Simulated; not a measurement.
# Ir2P2, LDA +U: a self-consistent calculation at fixed positions

Program: an electronic-structure code (development build), plane waves with its own PAW datasets. The cell is a known structure type with other elements put in, at an estimated volume. It was generated, and needn't be a real material.

## Input

Lengths are in Å, energies in eV and positions fractional. Keys for the starting density, mixing and convergence are left out.

```yaml
crystal:
  lattice:
    - [2.83420958, 2.83420958, 0.0]
    - [-2.83420958, 2.83420958, 0.0]
    - [0.0, 0.0, 5.66841916]
  symmetry: { detect: false, time_reversal: true }
  atoms:
    - { symbol: Ir, position: [0.0, 0.0, 0.0], spin: 4.0 }
    - { symbol: Ir, position: [0.5, 0.5, 0.5], spin: -4.0 }
    - { symbol: P, position: [0.5, 0.0, 0.25] }
    - { symbol: P, position: [0.0, 0.5, 0.75] }
kpoints:
  mp_grid: { grid: [5, 5, 3], shift: [0.0, 0.0, 0.5] }
magnetization:
  spin_polarized: true
scf:
  occupations: { method: gaussian, width: 0.0216 }
  lower_state_search: "off"
hamiltonian:
  pseudopotentials: { kind: paw }
  xc: lda
  hubbard:
    projectors: all-electron-ortho-atomic
    sites: [{ l: d, u_eff: 3.14, site: 0 }, { l: d, u_eff: 3.14, site: 1 }]
basis:
  ecutwfc: 420
```

## Result

- Free energy: -24772.9025 eV per cell, -6193.2256 eV per atom (its zero depends on the PAW datasets)
- Energy extrapolated to zero smearing: -24772.9021 eV per cell
- Valence electrons: 44
- k-points at the start of the run: 38
- Spin: collinear
- Total spin moment of the cell: about 0.1 μB

Electrons near each atom are the smooth valence density's integral over a sphere (radii in Å: Ir 1.40, P 1.39). The spheres may overlap, only waves up to 11 Å⁻¹ are summed, and the values aren't ionic charges. The spin moments are the program's own, from other spheres that don't overlap.

| Atom | Electrons | Spin moment, μB |
|---|---|---|
| Ir 1 | 15.91 | 0.02 |
| Ir 2 | 15.91 | 0.02 |
| P 3 | 4.52 | 0.00 |
| P 4 | 4.52 | 0.00 |

Long-wave Fourier components of the smooth valence density, as its integral over the cell times exp(-iG·r), in electrons:

| h k l | d, Å | Re | Im |
|---|---|---|---|
| 1 0 1 | 3.273 | 21.5 | 3.96 |
| 1 0 -1 | 3.273 | 21.5 | -3.96 |
| 0 1 1 | 3.273 | 21.5 | -3.96 |
| 0 1 -1 | 3.273 | 21.5 | 3.96 |
| 1 -1 0 | 2.834 | 15.9 | 0.00 |
| 0 0 2 | 2.834 | 15.9 | 0.00 |
| 1 1 0 | 2.834 | 15.9 | 0.00 |
| 1 -1 2 | 2.004 | 12.1 | 0.00 |
| 1 -1 -2 | 2.004 | 12.1 | 0.00 |
| 2 0 0 | 2.004 | 12.1 | 0.00 |
| 0 2 0 | 2.004 | 12.1 | 0.00 |
| 1 1 2 | 2.004 | 12.1 | 0.00 |
| 1 1 -2 | 2.004 | 12.1 | 0.00 |
| 0 1 3 | 1.709 | 8.16 | -0.16 |

This state isn't known to be the ground state.
